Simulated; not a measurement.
# US, RPBE +U with spin-orbit coupling: a self-consistent calculation at fixed positions

Program: an electronic-structure code (development build), plane waves with its own PAW datasets. The cell is a known structure type with other elements put in, at an estimated volume. It was generated, and needn't be a real material.

## Input

Lengths are in Å, energies in eV and positions fractional. Keys for the starting density, mixing and convergence are left out.

```yaml
crystal:
  lattice:
    - [0.0, 2.881399, 2.881399]
    - [2.881399, 0.0, 2.881399]
    - [2.881399, 2.881399, 0.0]
  atoms:
    - { symbol: U, position: [0.0, 0.0, 0.0], spin: 2, spin_axis: [0.49818, 0.86699, -0.01187] }
    - { symbol: S, position: [0.5, 0.5, 0.5] }
kpoints:
  mp_grid: { grid: [5, 5, 5], shift: [0.0, 0.0, 0.0] }
magnetization:
  noncollinear: true
  spin_orbit: true
scf:
  occupations: { method: fermi_dirac }
hamiltonian:
  pseudopotentials: { kind: paw_fr }
  xc: rpbe
  hubbard:
    projectors: all-electron-ortho-atomic
    sites: [{ species: U, l: f, u_eff: 3.48 }]
basis:
  ecutwfc: 420
```

## Result

- Free energy: -15101.2406 eV per cell, -7550.6203 eV per atom (its zero depends on the PAW datasets)
- Energy extrapolated to zero smearing: -15101.2241 eV per cell
- Valence electrons: 20
- k-points at the start of the run: 63
- Spin: spinor wavefunctions
- Total spin moment of the cell: about (2.0, 1.6, -0.1) μB

Electrons near each atom are the smooth valence density's integral over a sphere (radii in Å: U 1.40, S 1.32). The spheres may overlap, only waves up to 11 Å⁻¹ are summed, and the values aren't ionic charges. The spin moments are the program's own, under a smooth weight round each atom that overlaps its neighbours', so an atom can show some of a neighbour's spin and they needn't add up to the total.

| Atom | Electrons | Spin moment (x, y, z), μB |
|---|---|---|
| U 1 | 10.93 | 1.55, 1.24, -0.05 |
| S 2 | 5.51 | 0.01, 0.00, 0.00 |

Eigenvalues of the Hubbard occupation matrices (spin and orbital together):

- U 1 5f: 0.01 0.01 0.01 0.01 0.01 0.02 0.02 0.02 0.03 0.03 0.03 0.94 0.94 0.95

Long-wave Fourier components of the smooth valence density, as the integral over the cell of the density times exp(-iG·r), in electrons:

| h k l | d, Å | Re | Im |
|---|---|---|---|
| 0 0 1 | 3.327 | 3.40 | 0.00 |
| 0 1 0 | 3.327 | 3.39 | 0.00 |
| 1 0 0 | 3.327 | 3.39 | 0.00 |
| 1 1 1 | 3.327 | 3.40 | 0.00 |
| 0 1 1 | 2.881 | 7.71 | 0.00 |
| 1 0 1 | 2.881 | 7.70 | 0.00 |
| 1 1 0 | 2.881 | 7.70 | 0.00 |
| 0 1 -1 | 2.038 | 3.22 | 0.00 |
| 1 0 -1 | 2.038 | 3.22 | 0.00 |
| 1 1 2 | 2.038 | 3.23 | 0.00 |
| 1 -1 0 | 2.038 | 3.22 | 0.00 |
| 1 2 1 | 2.038 | 3.22 | 0.00 |
| 2 1 1 | 2.038 | 3.22 | 0.00 |
| 0 1 2 | 1.738 | 0.99 | 0.00 |

This state isn't known to be the ground state. An open f shell has many self-consistent states, and a run often ends in a higher one.
